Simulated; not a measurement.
# Ni2Al2, HSE06: a self-consistent calculation at fixed positions

Program: an electronic-structure code (development build), plane waves with its own PAW datasets. The cell is a known structure type with other elements put in, then strained and with its atoms displaced. It was generated, and needn't be a real material.

## Input

Lengths are in Å, energies in eV and positions fractional. Keys for the starting density, mixing and convergence are left out.

```yaml
crystal:
  lattice:
    - [3.174025, -0.087576, -0.053881]
    - [1.707174, -4.696739, 0.061279]
    - [0.060723, 0.072462, -3.738239]
  atoms:
    - { symbol: Ni, position: [0.417382, 0.160947, 0.744148] }
    - { symbol: Ni, position: [0.579074, 0.852085, 0.27829] }
    - { symbol: Al, position: [0.154521, 0.720705, 0.74039] }
    - { symbol: Al, position: [0.830576, 0.312157, 0.235196] }
kpoints:
  mp_grid: { grid: [4, 3, 3], shift: [0, 0, 0] }
magnetization:
  spin_polarized: false
scf:
  occupations: { method: fermi_dirac }
hamiltonian:
  pseudopotentials: { kind: paw }
  xc: hse06
basis:
  ecutwfc: 420
```

## Result

The hybrid ran on the mesh above. Its free energy and density were then corrected to a 6×4×5 mesh, by adding the change that a PBE run showed between the two meshes.

- Free energy: -12752.4101 eV per cell, -3188.1025 eV per atom (its zero depends on the PAW datasets)
- Valence electrons: 42
- k-points at the start of the run: 19
- Spin: not polarised

Electrons near each atom are the smooth valence density's integral over a sphere (radii in Å: Ni 1.38, Al 1.40). The spheres may overlap, only waves up to 11 Å⁻¹ are summed, and the values aren't ionic charges.

| Atom | Electrons |
|---|---|
| Ni 1 | 17.99 |
| Ni 2 | 18.01 |
| Al 3 | 2.18 |
| Al 4 | 2.16 |

Long-wave Fourier components of the smooth valence density, as its integral over the cell times exp(-iG·r), in electrons:

| h k l | d, Å | Re | Im |
|---|---|---|---|
| 0 1 0 | 4.645 | 17.1 | -0.64 |
| 0 0 1 | 3.735 | -3.19 | 0.23 |
| 1 1 0 | 3.051 | -24.0 | 0.69 |
| 0 1 -1 | 2.969 | -23.2 | -0.93 |
| 1 0 0 | 2.951 | -23.3 | -0.24 |
| 0 1 1 | 2.856 | 19.5 | -2.27 |
| 1 1 1 | 2.387 | -8.39 | 0.84 |
| 1 0 1 | 2.368 | 13.8 | -0.82 |
| 1 1 -1 | 2.339 | 12.8 | 0.53 |
| 0 2 0 | 2.323 | -8.54 | 0.70 |
| 1 2 0 | 2.278 | -3.09 | 0.22 |
| 1 0 -1 | 2.266 | -8.90 | -0.74 |
| 1 -1 0 | 2.157 | -1.86 | -0.09 |
| 0 2 -1 | 2.008 | -18.5 | 0.15 |

This state isn't known to be the ground state.
